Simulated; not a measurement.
# Zr2N2Br2, PBE: a self-consistent calculation at fixed positions

Program: an electronic-structure code (development build), plane waves with its own PAW datasets. The cell is a slab in vacuum. It was generated, and needn't be a real material.

## Input

Lengths are in Å, energies in eV and positions fractional. Keys for the starting density, mixing and convergence are left out.

```yaml
crystal:
  lattice:
    - [4.119736, 0.0, 0.0]
    - [-0.024692, 3.60538, 0.0]
    - [0.0, 0.0, 20.064362]
  atoms:
    - { symbol: Zr, position: [0.009772, 0.552223, 0.37468] }
    - { symbol: Zr, position: [0.494543, 0.05867, 0.29466] }
    - { symbol: "N", position: [0.994389, 0.055274, 0.319166] }
    - { symbol: "N", position: [0.4995, 0.560766, 0.350108] }
    - { symbol: Br, position: [0.989652, 0.010844, 0.055099] }
    - { symbol: Br, position: [0.487794, 0.524041, 0.185956] }
kpoints:
  mp_grid: { grid: [5, 5, 1], shift: [0.0, 0.5, 0.0] }
magnetization:
  spin_polarized: false
scf:
  occupations: { method: gaussian, width: 0.1137 }
  lower_state_search: "off"
hamiltonian:
  pseudopotentials: { kind: paw }
  xc: pbe
basis:
  ecutwfc: 420
```

## Result

- Free energy: -14707.4635 eV per cell, -2451.2439 eV per atom (its zero depends on the PAW datasets)
- Energy extrapolated to zero smearing: -14707.4466 eV per cell
- Valence electrons: 48
- k-points at the start of the run: 13
- Spin: not polarised

Electrons near each atom are the smooth valence density's integral over a sphere (radii in Å: Zr 1.40, N 1.02, Br 1.40). The spheres may overlap, only waves up to 11 Å⁻¹ are summed, and the values aren't ionic charges.

| Atom | Electrons |
|---|---|
| Zr 1 | 10.37 |
| Zr 2 | 10.36 |
| N 3 | 5.06 |
| N 4 | 5.07 |
| Br 5 | 5.76 |
| Br 6 | 6.04 |

Long-wave Fourier components of the smooth valence density, as its integral over the cell times exp(-iG·r), in electrons:

| h k l | d, Å | Re | Im |
|---|---|---|---|
| 0 0 1 | 20.064 | -7.28 | -36.7 |
| 0 0 2 | 10.032 | -13.5 | 16.4 |
| 0 0 3 | 6.688 | 21.2 | -3.49 |
| 0 0 4 | 5.016 | -8.71 | -15.0 |
| 1 0 0 | 4.120 | -0.14 | -0.68 |
| 1 0 1 | 4.035 | -0.89 | 4.53 |
| 1 0 -1 | 4.035 | 0.49 | -3.56 |
| 0 0 5 | 4.013 | -2.41 | 8.64 |
| 1 0 2 | 3.811 | 11.0 | 3.47 |
| 1 0 -2 | 3.811 | 10.1 | -2.37 |
| 0 1 0 | 3.605 | 0.03 | 0.15 |
| 0 1 1 | 3.549 | 5.05 | -1.00 |
| 0 1 -1 | 3.549 | 5.90 | -1.38 |
| 1 0 3 | 3.508 | 5.08 | -11.5 |

This state isn't known to be the ground state.
